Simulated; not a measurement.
# La2CoAlC, PBE: a self-consistent calculation at fixed positions

Program: an electronic-structure code (development build), plane waves with its own PAW datasets. The cell is a crystal's, with a point defect. It was generated, and needn't be a real material.

## Input

Lengths are in Å, energies in eV and positions fractional. Keys for the starting density, mixing and convergence are left out.

```yaml
crystal:
  lattice:
    - [-2.044858, 3.152577, 4.610869]
    - [4.20898, -0.000395, 0.055156]
    - [2.044281, 3.293093, -4.705669]
  atoms:
    - { symbol: La, position: [0.222974, 0.669087, 0.830448] }
    - { symbol: La, position: [0.795784, 0.297129, 0.194046] }
    - { symbol: Co, position: [0.311432, 0.011909, 0.298128] }
    - { symbol: Al, position: [0.482852, 0.430927, 0.502023] }
    - { symbol: C, position: [0.98633, 0.965682, 0.012675] }
kpoints:
  mp_grid: { grid: [4, 5, 4], shift: [0.5, 0.0, 0.5] }
magnetization:
  spin_polarized: true
  magnetic_field: -258.91
scf:
  occupations: { method: cold, width: 0.0537 }
hamiltonian:
  pseudopotentials: { kind: paw }
  xc: pbe
basis:
  ecutwfc: 420
```

## Result

- Free energy: -18413.6422 eV per cell, -3682.7284 eV per atom (its zero depends on the PAW datasets)
- Energy extrapolated to zero smearing: -18413.6428 eV per cell
- Valence electrons: 46
- k-points at the start of the run: 40
- Spin: collinear
- Total spin moment of the cell: about -0.6 μB

Electrons near each atom are the smooth valence density's integral over a sphere (radii in Å: La 1.40, Co 1.39, Al 1.40, C 1.06). The spheres may overlap, only waves up to 11 Å⁻¹ are summed, and the values aren't ionic charges. The spin moments are the program's own, from other spheres that don't overlap.

| Atom | Electrons | Spin moment, μB |
|---|---|---|
| La 1 | 8.14 | -0.03 |
| La 2 | 8.18 | -0.03 |
| Co 3 | 16.79 | -0.29 |
| Al 4 | 2.08 | 0.00 |
| C 5 | 3.44 | -0.05 |

Long-wave Fourier components of the smooth valence density, as its integral over the cell times exp(-iG·r), in electrons:

| h k l | d, Å | Re | Im |
|---|---|---|---|
| 0 0 1 | 5.384 | 3.41 | -15.5 |
| 1 0 0 | 5.236 | -0.76 | -14.3 |
| 1 0 -1 | 4.683 | 8.92 | -0.67 |
| 0 1 0 | 3.876 | 11.6 | -1.46 |
| 1 -1 -1 | 3.802 | 13.2 | 0.29 |
| 0 1 1 | 3.524 | -11.7 | -12.1 |
| 1 -1 0 | 3.523 | -10.4 | -11.9 |
| 1 0 1 | 3.222 | 1.95 | 7.27 |
| 0 1 -1 | 2.868 | 4.60 | 13.6 |
| 1 0 -2 | 2.843 | -7.24 | 11.7 |
| 1 1 0 | 2.823 | 2.65 | -9.60 |
| 1 -1 -2 | 2.808 | 4.36 | 11.4 |
| 2 0 -1 | 2.777 | -9.08 | -9.91 |
| 2 -1 -1 | 2.765 | 3.83 | -11.9 |

This state isn't known to be the ground state.
